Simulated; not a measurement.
# S8Cs4Pd6, r2SCAN: a self-consistent calculation at fixed positions

Program: an electronic-structure code (development build), plane waves with its own PAW datasets. The cell is a slab in vacuum. It was generated, and needn't be a real material.

## Input

Lengths are in Å, energies in eV and positions fractional. Keys for the starting density, mixing and convergence are left out.

```yaml
crystal:
  lattice:
    - [10.821423, 0.0, 0.0]
    - [-0.747269, -6.137811, 0.0]
    - [0.0, 0.0, 22.75413892]
  atoms:
    - { symbol: S, position: [0.520597, 0.226582, 0.45934582] }
    - { symbol: S, position: [0.917849, 0.84011, 0.62644159] }
    - { symbol: S, position: [0.285808, 0.160378, 0.37355841] }
    - { symbol: S, position: [0.683037, 0.746156, 0.51878058] }
    - { symbol: S, position: [0.087762, 0.146901, 0.46584758] }
    - { symbol: S, position: [0.488741, 0.749445, 0.6123181] }
    - { symbol: S, position: [0.960609, 0.585953, 0.41806141] }
    - { symbol: S, position: [0.316257, 0.197005, 0.57741514] }
    - { symbol: Cs, position: [0.797516, 0.042833, 0.38616466] }
    - { symbol: Cs, position: [0.168922, 0.636724, 0.5410668] }
    - { symbol: Cs, position: [0.43583, 0.72747, 0.40250789] }
    - { symbol: Cs, position: [0.843868, 0.301281, 0.54622008] }
    - { symbol: Pd, position: [0.098141, 0.384032, 0.40423588] }
    - { symbol: Pd, position: [0.497571, 0.970493, 0.54857709] }
    - { symbol: Pd, position: [0.137964, 0.88135, 0.39479492] }
    - { symbol: Pd, position: [0.504351, 0.492309, 0.53984832] }
    - { symbol: Pd, position: [0.305669, 0.173204, 0.47151684] }
    - { symbol: Pd, position: [0.710224, 0.770912, 0.61179728] }
kpoints:
  mp_grid: { grid: [2, 3, 1], shift: [0.0, 0.0, 0.0] }
magnetization:
  spin_polarized: false
scf:
  occupations: { method: fermi_dirac, width: 0.0217 }
  lower_state_search: "off"
hamiltonian:
  pseudopotentials: { kind: paw }
  xc: r2scan
efield:
  axis: 3
  dipole_correction: true
basis:
  ecutwfc: 500
```

## Result

- Free energy: -71912.1631 eV per cell, -3995.1202 eV per atom (its zero depends on the PAW datasets)
- Energy extrapolated to zero smearing: -71912.1462 eV per cell
- Valence electrons: 192
- k-points at the start of the run: 4
- Spin: not polarised

Electrons near each atom are the smooth valence density's integral over a sphere (radii in Å: S 1.32, Cs 1.40, Pd 1.40). The spheres may overlap, only waves up to 11 Å⁻¹ are summed, and the values aren't ionic charges.

| Atom | Electrons |
|---|---|
| S 1 | 5.38 |
| S 2 | 5.21 |
| S 3 | 5.48 |
| S 4 | 5.47 |
| S 5 | 5.74 |
| S 6 | 5.82 |
| S 7 | 5.52 |
| S 8 | 5.18 |
| Cs 9 | 6.67 |
| Cs 10 | 6.70 |
| Cs 11 | 6.70 |
| Cs 12 | 6.69 |
| Pd 13 | 17.82 |
| Pd 14 | 17.57 |
| Pd 15 | 17.34 |
| Pd 16 | 17.33 |
| Pd 17 | 17.62 |
| Pd 18 | 17.52 |

Long-wave Fourier components of the smooth valence density, as its integral over the cell times exp(-iG·r), in electrons:

| h k l | d, Å | Re | Im |
|---|---|---|---|
| 0 0 1 | 22.754 | -166 | -7.17 |
| 0 0 2 | 11.377 | 99.7 | 9.34 |
| 1 0 0 | 10.742 | -17.9 | -22.5 |
| 1 0 1 | 9.714 | -8.15 | -2.44 |
| 1 0 -1 | 9.714 | 47.9 | 45.2 |
| 1 0 2 | 7.811 | 18.8 | 22.1 |
| 1 0 -2 | 7.811 | -67.9 | -58.2 |
| 0 0 3 | 7.585 | -25.0 | -4.32 |
| 1 0 3 | 6.196 | -12.1 | -31.5 |
| 1 0 -3 | 6.196 | 68.8 | 57.0 |
| 0 1 0 | 6.138 | 14.4 | 6.48 |
| 0 1 1 | 5.926 | -28.7 | -3.79 |
| 0 1 -1 | 5.926 | 7.48 | 1.73 |
| 0 0 4 | 5.689 | -28.1 | -6.25 |

This state isn't known to be the ground state.
